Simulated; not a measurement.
# SnF2N2H4, PBE0: a self-consistent calculation at fixed positions

Program: an electronic-structure code (development build), plane waves with its own PAW datasets. The cell matches entry 1519014 of the Crystallography Open Database, at 0.997 times its volume per atom.

## Input

Lengths are in Å, energies in eV and positions fractional. Keys for the starting density, mixing and convergence are left out.

```yaml
crystal:
  lattice:
    - [0.0, 3.25603, 0.0]
    - [5.35856, -1.628015, 0.0]
    - [1.368228, 0.0, -4.863408]
  atoms:
    - { symbol: Sn, position: [0.0, 0.0, 0.0] }
    - { symbol: F, position: [0.8812, 0.7624, 0.7537] }
    - { symbol: F, position: [0.1188, 0.2376, 0.2463] }
    - { symbol: "N", position: [0.6067, 0.2134, 0.7706] }
    - { symbol: "N", position: [0.3933, 0.7866, 0.2294] }
    - { symbol: H, position: [0.61, 0.22, 0.566] }
    - { symbol: H, position: [0.39, 0.78, 0.434] }
    - { symbol: H, position: [0.701, 0.402, 0.7762] }
    - { symbol: H, position: [0.299, 0.598, 0.2238] }
kpoints:
  mp_grid: { grid: [4, 2, 3], shift: [0, 0, 0] }
magnetization:
  spin_polarized: false
scf:
  occupations: { method: fermi_dirac }
hamiltonian:
  pseudopotentials: { kind: paw }
  xc: pbe0
basis:
  ecutwfc: 420
```

## Result

The hybrid ran on the mesh above. Its free energy and density were then corrected to a 6×4×4 mesh, by adding the change that a PBE run showed between the two meshes.

- Free energy: -8478.9413 eV per cell, -942.1046 eV per atom (its zero depends on the PAW datasets)
- Valence electrons: 42
- k-points at the start of the run: 14
- Spin: not polarised

Electrons near each atom are the smooth valence density's integral over a sphere (radii in Å: Sn 1.40, F 0.96, N 1.02, H 0.66). The spheres may overlap, only waves up to 11 Å⁻¹ are summed, and the values aren't ionic charges.

| Atom | Electrons |
|---|---|
| Sn 1 | 12.66 |
| F 2 | 6.76 |
| F 3 | 6.76 |
| N 4 | 5.39 |
| N 5 | 5.39 |
| H 6 | 0.93 |
| H 7 | 0.93 |
| H 8 | 0.95 |
| H 9 | 0.95 |

Long-wave Fourier components of the smooth valence density, as its integral over the cell times exp(-iG·r), in electrons:

| h k l | d, Å | Re | Im |
|---|---|---|---|
| 0 1 0 | 5.158 | 13.2 | 0.00 |
| 0 0 1 | 4.863 | 11.1 | 0.00 |
| 0 1 1 | 4.143 | 6.85 | 0.00 |
| 0 1 -1 | 3.140 | 11.3 | 0.00 |
| 1 0 0 | 3.105 | 9.71 | 0.00 |
| 1 -1 0 | 3.105 | 9.71 | 0.00 |
| 1 0 1 | 2.720 | -4.69 | 0.00 |
| 1 -1 -1 | 2.720 | -4.69 | 0.00 |
| 0 2 1 | 2.587 | 7.50 | 0.00 |
| 0 2 0 | 2.579 | -8.99 | 0.00 |
| 1 0 -1 | 2.525 | 18.6 | 0.00 |
| 1 -1 1 | 2.525 | 18.6 | 0.00 |
| 0 1 2 | 2.473 | 6.11 | 0.00 |
| 0 0 2 | 2.432 | -8.77 | 0.00 |

This state isn't known to be the ground state.
